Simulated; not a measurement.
# Br2N2Hf2, revPBE: a self-consistent calculation at fixed positions

Program: an electronic-structure code (development build), plane waves with its own PAW datasets. The cell is strained, with displaced atoms. It was generated, and needn't be a real material.

## Input

Lengths are in Å, energies in eV and positions fractional. Keys for the starting density, mixing and convergence are left out.

```yaml
crystal:
  lattice:
    - [4.18474, -0.034826, -0.039593]
    - [-0.030126, 3.676337, 0.037121]
    - [-0.083139, 0.090111, 8.75503]
  atoms:
    - { symbol: Br, position: [0.241363, 0.254452, 0.354479] }
    - { symbol: Br, position: [0.732842, 0.727223, 0.688576] }
    - { symbol: "N", position: [0.289396, 0.201962, 0.950157] }
    - { symbol: "N", position: [0.771277, 0.704423, 0.065341] }
    - { symbol: Hf, position: [0.320504, 0.68853, 0.0682] }
    - { symbol: Hf, position: [0.718557, 0.182579, 0.890451] }
kpoints:
  mp_grid: { grid: [4, 5, 2], shift: [0.5, 0.0, 0.5] }
magnetization:
  spin_polarized: false
scf:
  occupations: { method: fermi_dirac }
  lower_state_search: "off"
hamiltonian:
  pseudopotentials: { kind: paw }
  xc: revpbe
basis:
  ecutwfc: 420
```

## Result

- Free energy: -37813.0763 eV per cell, -6302.1794 eV per atom (its zero depends on the PAW datasets)
- Energy extrapolated to zero smearing: -37813.0759 eV per cell
- Valence electrons: 76
- k-points at the start of the run: 20
- Spin: not polarised

Electrons near each atom are the smooth valence density's integral over a sphere (radii in Å: Br 1.40, N 1.02, Hf 1.40). The spheres may overlap, only waves up to 11 Å⁻¹ are summed, and the values aren't ionic charges.

| Atom | Electrons |
|---|---|
| Br 1 | 6.03 |
| Br 2 | 6.24 |
| N 3 | 5.18 |
| N 4 | 5.00 |
| Hf 5 | 24.48 |
| Hf 6 | 24.42 |

Long-wave Fourier components of the smooth valence density, as its integral over the cell times exp(-iG·r), in electrons:

| h k l | d, Å | Re | Im |
|---|---|---|---|
| 0 0 1 | 8.752 | 43.8 | 5.59 |
| 0 0 2 | 4.376 | 19.7 | 5.60 |
| 1 0 0 | 4.184 | -13.6 | 1.68 |
| 1 0 -1 | 3.803 | 12.6 | -0.20 |
| 1 0 1 | 3.748 | -34.6 | -0.37 |
| 0 1 0 | 3.675 | 0.07 | 0.23 |
| 0 1 1 | 3.413 | 14.4 | 11.6 |
| 0 1 -1 | 3.365 | -14.6 | -4.86 |
| 1 0 -2 | 3.053 | 13.6 | -10.6 |
| 1 0 2 | 2.996 | -25.2 | -7.00 |
| 0 0 3 | 2.917 | 5.05 | -4.00 |
| 0 1 2 | 2.843 | 32.8 | 18.7 |
| 0 1 -2 | 2.787 | -36.9 | -7.22 |
| 1 -1 0 | 2.784 | -16.4 | 12.9 |

This state isn't known to be the ground state.
